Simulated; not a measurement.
# In2Ti2, HSE06: a self-consistent calculation at fixed positions

Program: an electronic-structure code (development build), plane waves with its own PAW datasets. The cell is a known structure type with other elements put in, at an estimated volume. It was generated, and needn't be a real material.

## Input

Lengths are in Å, energies in eV and positions fractional. Keys for the starting density, mixing and convergence are left out.

```yaml
crystal:
  lattice:
    - [2.0674371, 3.58090006, 0.0]
    - [-2.0674371, 3.58090006, 0.0]
    - [0.0, 0.0, 5.80684455]
  atoms:
    - { symbol: In, position: [0.3333, 0.3334, 0.25], spin: 0.0 }
    - { symbol: In, position: [0.6666, 0.6667, 0.75], spin: 0.0 }
    - { symbol: Ti, position: [0.0, 0.0, 0.0], spin: 1.0 }
    - { symbol: Ti, position: [0.0, 0.0, 0.5], spin: 1.0 }
kpoints:
  mp_grid: { grid: [5, 5, 3], shift: [0, 0, 0] }
magnetization:
  spin_polarized: true
scf:
  occupations: { method: fermi_dirac, width: 0.0289 }
hamiltonian:
  pseudopotentials: { kind: paw }
  xc: hse06
basis:
  ecutwfc: 420
```

## Result

- Free energy: -16199.5176 eV per cell, -4049.8794 eV per atom (its zero depends on the PAW datasets)
- Energy extrapolated to zero smearing: -16199.5158 eV per cell
- Valence electrons: 50
- k-points at the start of the run: 18
- Spin: collinear
- Total spin moment of the cell: about 2.7 μB

Electrons near each atom are the smooth valence density's integral over a sphere (radii in Å: In 1.40, Ti 1.40). The spheres may overlap, only waves up to 11 Å⁻¹ are summed, and the values aren't ionic charges. The spin moments are the program's own, from other spheres that don't overlap.

| Atom | Electrons | Spin moment, μB |
|---|---|---|
| In 1 | 11.72 | 0.07 |
| In 2 | 11.72 | 0.07 |
| Ti 3 | 10.81 | 0.93 |
| Ti 4 | 10.81 | 0.93 |

Long-wave Fourier components of the smooth valence density, as its integral over the cell times exp(-iG·r), in electrons:

| h k l | d, Å | Re | Im |
|---|---|---|---|
| 1 0 0 | 3.581 | 7.71 | 0.00 |
| 0 1 0 | 3.581 | 7.71 | 0.00 |
| 1 1 0 | 3.581 | 7.72 | 0.00 |
| 0 1 1 | 3.048 | -13.2 | 0.00 |
| 0 1 -1 | 3.048 | 13.2 | 0.00 |
| 1 0 1 | 3.048 | -13.2 | 0.00 |
| 1 0 -1 | 3.048 | 13.2 | 0.00 |
| 1 1 1 | 3.048 | 13.2 | 0.00 |
| 1 1 -1 | 3.048 | -13.2 | 0.00 |
| 0 0 2 | 2.903 | -0.94 | 0.00 |
| 0 1 2 | 2.255 | 16.5 | 0.00 |
| 0 1 -2 | 2.255 | 16.5 | 0.00 |
| 1 0 2 | 2.255 | 16.5 | 0.00 |
| 1 0 -2 | 2.255 | 16.5 | 0.00 |

This state isn't known to be the ground state.
